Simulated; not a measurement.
# Te4Ce2, PBE: a self-consistent calculation at fixed positions

Program: an electronic-structure code (development build), plane waves with its own PAW datasets. The cell is a slab in vacuum. It was generated, and needn't be a real material.

## Input

Lengths are in Å, energies in eV and positions fractional. Keys for the starting density, mixing and convergence are left out.

```yaml
crystal:
  lattice:
    - [4.47038, 0.0, 0.0]
    - [-0.330841, -4.556826, 0.0]
    - [0.0, 0.0, 15.627737]
  atoms:
    - { symbol: Te, position: [0.018165, 0.023565, 0.068242] }
    - { symbol: Te, position: [0.513865, 0.487209, 0.067459] }
    - { symbol: Te, position: [0.035885, 0.559951, 0.411349] }
    - { symbol: Te, position: [0.506888, 0.04654, 0.278168] }
    - { symbol: Ce, position: [0.026331, 0.5557, 0.211921] }
    - { symbol: Ce, position: [0.535428, 0.039722, 0.474652] }
kpoints:
  mp_grid: { grid: [4, 4, 1], shift: [0.5, 0.0, 0.0] }
magnetization:
  spin_polarized: false
scf:
  occupations: { method: fermi_dirac }
  lower_state_search: "off"
hamiltonian:
  pseudopotentials: { kind: paw }
  xc: pbe
basis:
  ecutwfc: 420
```

## Result

- Free energy: -41076.1252 eV per cell, -6846.0209 eV per atom (its zero depends on the PAW datasets)
- Energy extrapolated to zero smearing: -41075.8097 eV per cell
- Valence electrons: 88
- k-points at the start of the run: 8
- Spin: not polarised

Electrons near each atom are the smooth valence density's integral over a sphere (radii in Å: Te 1.40, Ce 1.40). The spheres may overlap, only waves up to 11 Å⁻¹ are summed, and the values aren't ionic charges.

| Atom | Electrons |
|---|---|
| Te 1 | 14.07 |
| Te 2 | 14.07 |
| Te 3 | 14.17 |
| Te 4 | 14.19 |
| Ce 5 | 9.32 |
| Ce 6 | 9.31 |

Long-wave Fourier components of the smooth valence density, as its integral over the cell times exp(-iG·r), in electrons:

| h k l | d, Å | Re | Im |
|---|---|---|---|
| 0 0 1 | 15.628 | 3.91 | -49.6 |
| 0 0 2 | 7.814 | 12.6 | -5.03 |
| 0 0 3 | 5.209 | 2.42 | -24.5 |
| 0 1 0 | 4.557 | 0.38 | -1.04 |
| 1 0 0 | 4.459 | -0.13 | -2.16 |
| 0 1 1 | 4.375 | -1.17 | -3.39 |
| 0 1 -1 | 4.375 | -0.98 | -3.28 |
| 1 0 1 | 4.288 | -1.36 | 0.01 |
| 1 0 -1 | 4.288 | 2.52 | 0.16 |
| 0 1 2 | 3.936 | -6.72 | -1.02 |
| 0 1 -2 | 3.936 | -0.73 | 0.55 |
| 0 0 4 | 3.907 | 7.70 | -11.3 |
| 1 0 2 | 3.873 | 4.81 | 1.40 |
| 1 0 -2 | 3.873 | 2.99 | -0.37 |

This state isn't known to be the ground state.
